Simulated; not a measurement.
# Mg2V4C8, a composed functional: a self-consistent calculation at fixed positions

Program: an electronic-structure code (development build), plane waves with its own PAW datasets. The cell is a known structure type with other elements put in, then strained and with its atoms displaced. It was generated, and needn't be a real material.

## Input

Lengths are in Å, energies in eV and positions fractional. Keys for the starting density, mixing and convergence are left out.

```yaml
crystal:
  lattice:
    - [-0.164754, 4.076065, 4.024844]
    - [4.013144, -0.257517, 4.117607]
    - [3.902215, 4.057899, -0.146588]
  atoms:
    - { symbol: Mg, position: [0.020501, 0.971816, 0.006015] }
    - { symbol: Mg, position: [0.226832, 0.263583, 0.254617] }
    - { symbol: V, position: [0.650496, 0.601999, 0.602375] }
    - { symbol: V, position: [0.154496, 0.619466, 0.60553] }
    - { symbol: V, position: [0.653808, 0.619827, 0.130604] }
    - { symbol: V, position: [0.6062, 0.141882, 0.620237] }
    - { symbol: C, position: [0.369273, 0.401351, 0.36805] }
    - { symbol: C, position: [0.401092, 0.917961, 0.868549] }
    - { symbol: C, position: [0.355702, 0.373371, 0.804139] }
    - { symbol: C, position: [0.884385, 0.377445, 0.839207] }
    - { symbol: C, position: [0.875753, 0.404804, 0.364237] }
    - { symbol: C, position: [0.859659, 0.888065, 0.8771] }
    - { symbol: C, position: [0.299165, 0.907011, 0.416671] }
    - { symbol: C, position: [0.861172, 0.849864, 0.38739] }
kpoints:
  mp_grid: { grid: [4, 4, 4], shift: [0.5, 0.0, 0.0] }
magnetization:
  spin_polarized: false
scf:
  occupations: { method: methfessel_paxton, width: 0.1293 }
  lower_state_search: "off"
hamiltonian:
  pseudopotentials: { kind: paw }
  xc: { exchange: r2scan, correlation: pbesol }
basis:
  ecutwfc: 500
```

## Result

- Free energy: -17538.6555 eV per cell, -1252.7611 eV per atom (its zero depends on the PAW datasets)
- Energy extrapolated to zero smearing: -17538.6551 eV per cell
- Valence electrons: 104
- k-points at the start of the run: 32
- Spin: not polarised

Electrons near each atom are the smooth valence density's integral over a sphere (radii in Å: Mg 1.40, V 1.40, C 1.06). The spheres may overlap, only waves up to 11 Å⁻¹ are summed, and the values aren't ionic charges.

| Atom | Electrons |
|---|---|
| Mg 1 | 10.81 |
| Mg 2 | 10.91 |
| V 3 | 13.40 |
| V 4 | 13.89 |
| V 5 | 12.92 |
| V 6 | 13.60 |
| C 7 | 4.00 |
| C 8 | 3.86 |
| C 9 | 4.28 |
| C 10 | 3.72 |
| C 11 | 4.23 |
| C 12 | 3.83 |
| C 13 | 3.79 |
| C 14 | 3.84 |

Long-wave Fourier components of the smooth valence density, as its integral over the cell times exp(-iG·r), in electrons:

| h k l | d, Å | Re | Im |
|---|---|---|---|
| 0 1 0 | 4.936 | -9.91 | 5.46 |
| 1 0 0 | 4.798 | -3.83 | 5.18 |
| 0 0 1 | 4.762 | -11.5 | 5.47 |
| 1 1 1 | 4.545 | -9.88 | -5.47 |
| 1 0 1 | 4.183 | 3.91 | -2.03 |
| 1 1 0 | 4.139 | -2.33 | 0.25 |
| 0 1 1 | 4.033 | 7.78 | 3.11 |
| 0 1 -1 | 3.032 | 14.6 | -0.16 |
| 1 -1 0 | 3.007 | 14.1 | -5.97 |
| 1 0 -1 | 2.912 | 13.5 | 4.81 |
| 1 2 1 | 2.866 | 13.4 | -1.11 |
| 2 1 1 | 2.860 | 12.7 | 5.66 |
| 1 1 2 | 2.810 | 15.2 | -2.02 |
| 1 -1 1 | 2.599 | 16.6 | -17.5 |

This state isn't known to be the ground state.
